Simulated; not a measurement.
# TeO2Sb2, PBE: a self-consistent calculation at fixed positions

Program: an electronic-structure code (development build), plane waves with its own PAW datasets. The cell is a known structure type with other elements put in, at an estimated volume. It was generated, and needn't be a real material.

## Input

Lengths are in Å, energies in eV and positions fractional. Keys for the starting density, mixing and convergence are left out.

```yaml
crystal:
  lattice:
    - [0.0, 3.919116, 0.0]
    - [3.919116, 0.0, 0.0]
    - [1.959558, 1.959558, -6.194728]
  atoms:
    - { symbol: Te, position: [0.0, 0.0, 0.0] }
    - { symbol: O, position: [0.25, 0.75, 0.5] }
    - { symbol: O, position: [0.75, 0.25, 0.5] }
    - { symbol: Sb, position: [0.33839, 0.33839, 0.32322] }
    - { symbol: Sb, position: [0.66161, 0.66161, 0.67678] }
kpoints:
  mp_grid: { grid: [5, 5, 3], shift: [0.0, 0.0, 0.0] }
magnetization:
  spin_polarized: false
scf:
  occupations: { method: tetrahedron }
  lower_state_search: "off"
hamiltonian:
  pseudopotentials: { kind: paw }
  xc: pbe
basis:
  ecutwfc: 420
```

## Result

- Free energy: -21082.4027 eV per cell, -4216.4805 eV per atom (its zero depends on the PAW datasets)
- Valence electrons: 58
- k-points at the start of the run: 24
- Spin: not polarised

Electrons near each atom are the smooth valence density's integral over a sphere (radii in Å: Te 1.40, O 0.95, Sb 1.40). The spheres may overlap, only waves up to 11 Å⁻¹ are summed, and the values aren't ionic charges.

| Atom | Electrons |
|---|---|
| Te 1 | 14.09 |
| O 2 | 5.68 |
| O 3 | 5.68 |
| Sb 4 | 12.92 |
| Sb 5 | 12.92 |

Long-wave Fourier components of the smooth valence density, as its integral over the cell times exp(-iG·r), in electrons:

| h k l | d, Å | Re | Im |
|---|---|---|---|
| 0 0 1 | 6.195 | -8.53 | 0.00 |
| 0 1 0 | 3.737 | 0.30 | 0.00 |
| 0 1 1 | 3.737 | 0.30 | 0.00 |
| 1 0 0 | 3.737 | 0.30 | 0.00 |
| 1 0 1 | 3.737 | 0.30 | 0.00 |
| 0 0 2 | 3.097 | 7.72 | 0.00 |
| 0 1 2 | 2.843 | 25.6 | 0.00 |
| 0 1 -1 | 2.843 | 25.6 | 0.00 |
| 1 0 2 | 2.843 | 25.6 | 0.00 |
| 1 0 -1 | 2.843 | 25.6 | 0.00 |
| 1 1 1 | 2.771 | 16.7 | 0.00 |
| 1 -1 0 | 2.771 | 16.7 | 0.00 |
| 1 1 0 | 2.530 | 9.12 | 0.00 |
| 1 1 2 | 2.530 | 9.12 | 0.00 |

This state isn't known to be the ground state.
